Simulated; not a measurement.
# Ag4Li8Pb4, r2SCAN: a self-consistent calculation at fixed positions

Program: an electronic-structure code (development build), plane waves with its own PAW datasets. The cell is a slab in vacuum. It was generated, and needn't be a real material.

## Input

Lengths are in Å, energies in eV and positions fractional. Keys for the starting density, mixing and convergence are left out.

```yaml
crystal:
  lattice:
    - [4.559841, 0.0, 0.0]
    - [-0.071461, 4.531074, 0.0]
    - [0.0, 0.0, 25.356786]
  atoms:
    - { symbol: Ag, position: [0.076846, 0.660267, 0.034035] }
    - { symbol: Ag, position: [0.583392, 0.137813, 0.158319] }
    - { symbol: Ag, position: [0.13846, 0.63173, 0.286542] }
    - { symbol: Ag, position: [0.645655, 0.175076, 0.409046] }
    - { symbol: Li, position: [0.661614, 0.127196, 0.035301] }
    - { symbol: Li, position: [0.123257, 0.638197, 0.156888] }
    - { symbol: Li, position: [0.62824, 0.16993, 0.280471] }
    - { symbol: Li, position: [0.179896, 0.588779, 0.413842] }
    - { symbol: Pb, position: [0.620098, 0.657023, 0.096364] }
    - { symbol: Pb, position: [0.170041, 0.122396, 0.213811] }
    - { symbol: Pb, position: [0.646974, 0.57748, 0.353281] }
    - { symbol: Pb, position: [0.15641, 0.188577, 0.465158] }
    - { symbol: Li, position: [0.154533, 0.127123, 0.09849] }
    - { symbol: Li, position: [0.657468, 0.700688, 0.218043] }
    - { symbol: Li, position: [0.13188, 0.16752, 0.349295] }
    - { symbol: Li, position: [0.721019, 0.621141, 0.468221] }
kpoints:
  mp_grid: { grid: [4, 4, 1], shift: [0.5, 0.0, 0.0] }
magnetization:
  spin_polarized: false
scf:
  occupations: { method: fermi_dirac, width: 0.0337 }
  lower_state_search: "off"
hamiltonian:
  pseudopotentials: { kind: paw }
  xc: r2scan
basis:
  ecutwfc: 500
```

## Result

- Free energy: -79738.7094 eV per cell, -4983.6693 eV per atom (its zero depends on the PAW datasets)
- Energy extrapolated to zero smearing: -79738.7015 eV per cell
- Valence electrons: 156
- k-points at the start of the run: 8
- Spin: not polarised

Electrons near each atom are the smooth valence density's integral over a sphere (radii in Å: Ag 1.40, Li 1.40, Pb 1.40). The spheres may overlap, only waves up to 11 Å⁻¹ are summed, and the values aren't ionic charges.

| Atom | Electrons |
|---|---|
| Ag 1 | 18.07 |
| Ag 2 | 18.45 |
| Ag 3 | 18.14 |
| Ag 4 | 18.51 |
| Li 5 | 2.60 |
| Li 6 | 2.90 |
| Li 7 | 2.77 |
| Li 8 | 3.23 |
| Pb 9 | 12.31 |
| Pb 10 | 12.39 |
| Pb 11 | 12.41 |
| Pb 12 | 12.22 |
| Li 13 | 2.83 |
| Li 14 | 2.77 |
| Li 15 | 2.83 |
| Li 16 | 2.65 |

Long-wave Fourier components of the smooth valence density, as the integral over the cell of the density times exp(-iG·r), in electrons:

| h k l | d, Å | Re | Im |
|---|---|---|---|
| 0 0 1 | 25.357 | 0.95 | -99.0 |
| 0 0 2 | 12.678 | 1.78 | 0.32 |
| 0 0 3 | 8.452 | 0.32 | -37.8 |
| 0 0 4 | 6.339 | -5.58 | 4.37 |
| 0 0 5 | 5.071 | 8.02 | -17.9 |
| 1 0 0 | 4.559 | -1.08 | -1.04 |
| 0 1 0 | 4.531 | -5.64 | -4.95 |
| 1 0 1 | 4.487 | 3.88 | 2.96 |
| 1 0 -1 | 4.487 | 5.00 | -9.31 |
| 0 1 1 | 4.460 | -7.43 | 27.1 |
| 0 1 -1 | 4.460 | 0.94 | 22.8 |
| 1 0 2 | 4.290 | 2.56 | 10.1 |
| 1 0 -2 | 4.290 | 8.88 | 3.07 |
| 0 1 2 | 4.267 | 4.87 | -10.2 |

This state isn't known to be the ground state.
